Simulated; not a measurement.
# BaY2Sn2, a composed functional: a self-consistent calculation at fixed positions

Program: an electronic-structure code (development build), plane waves with its own PAW datasets. The cell is a known structure type with other elements put in, at an estimated volume. It was generated, and needn't be a real material.

## Input

Lengths are in Å, energies in eV and positions fractional. Keys for the starting density, mixing and convergence are left out.

```yaml
crystal:
  lattice:
    - [0.0, 5.016638, 0.0]
    - [5.016638, 0.0, 0.0]
    - [2.508319, 2.508319, -5.918799]
  atoms:
    - { symbol: Ba, position: [0.0, 0.0, 0.0] }
    - { symbol: "Y", position: [0.75, 0.25, 0.5] }
    - { symbol: "Y", position: [0.25, 0.75, 0.5] }
    - { symbol: Sn, position: [0.376, 0.376, 0.248] }
    - { symbol: Sn, position: [0.624, 0.624, 0.752] }
kpoints:
  mp_grid: { grid: [4, 4, 3], shift: [0.5, 0.5, 0.0] }
magnetization:
  spin_polarized: false
scf:
  occupations: { method: methfessel_paxton, width: 0.0993 }
  lower_state_search: "off"
hamiltonian:
  pseudopotentials: { kind: paw }
  xc: { exchange: slater, correlation: vwn5 }
basis:
  ecutwfc: 420
```

## Result

- Free energy: -25034.9376 eV per cell, -5006.9875 eV per atom (its zero depends on the PAW datasets)
- Energy extrapolated to zero smearing: -25034.9363 eV per cell
- Valence electrons: 60
- k-points at the start of the run: 16
- Spin: not polarised

Electrons near each atom are the smooth valence density's integral over a sphere (radii in Å: Ba 1.40, Y 1.40, Sn 1.40). The spheres may overlap, only waves up to 11 Å⁻¹ are summed, and the values aren't ionic charges.

| Atom | Electrons |
|---|---|
| Ba 1 | 7.37 |
| Y 2 | 9.02 |
| Y 3 | 9.02 |
| Sn 4 | 12.56 |
| Sn 5 | 12.56 |

Long-wave Fourier components of the smooth valence density, as its integral over the cell times exp(-iG·r), in electrons:

| h k l | d, Å | Re | Im |
|---|---|---|---|
| 0 0 1 | 5.919 | -10.0 | 0.00 |
| 0 1 0 | 4.619 | -9.54 | 0.00 |
| 0 1 1 | 4.619 | -9.53 | 0.00 |
| 1 0 0 | 4.619 | -9.54 | 0.00 |
| 1 0 1 | 4.619 | -9.53 | 0.00 |
| 1 1 1 | 3.547 | 10.8 | 0.00 |
| 1 -1 0 | 3.547 | 10.8 | 0.00 |
| 0 1 2 | 3.101 | 15.4 | 0.00 |
| 0 1 -1 | 3.101 | 15.4 | 0.00 |
| 1 0 2 | 3.101 | 15.4 | 0.00 |
| 1 0 -1 | 3.101 | 15.4 | 0.00 |
| 1 1 0 | 3.043 | 14.3 | 0.00 |
| 1 1 2 | 3.043 | 14.3 | 0.00 |
| 1 -1 1 | 3.043 | 14.3 | 0.00 |

This state isn't known to be the ground state.
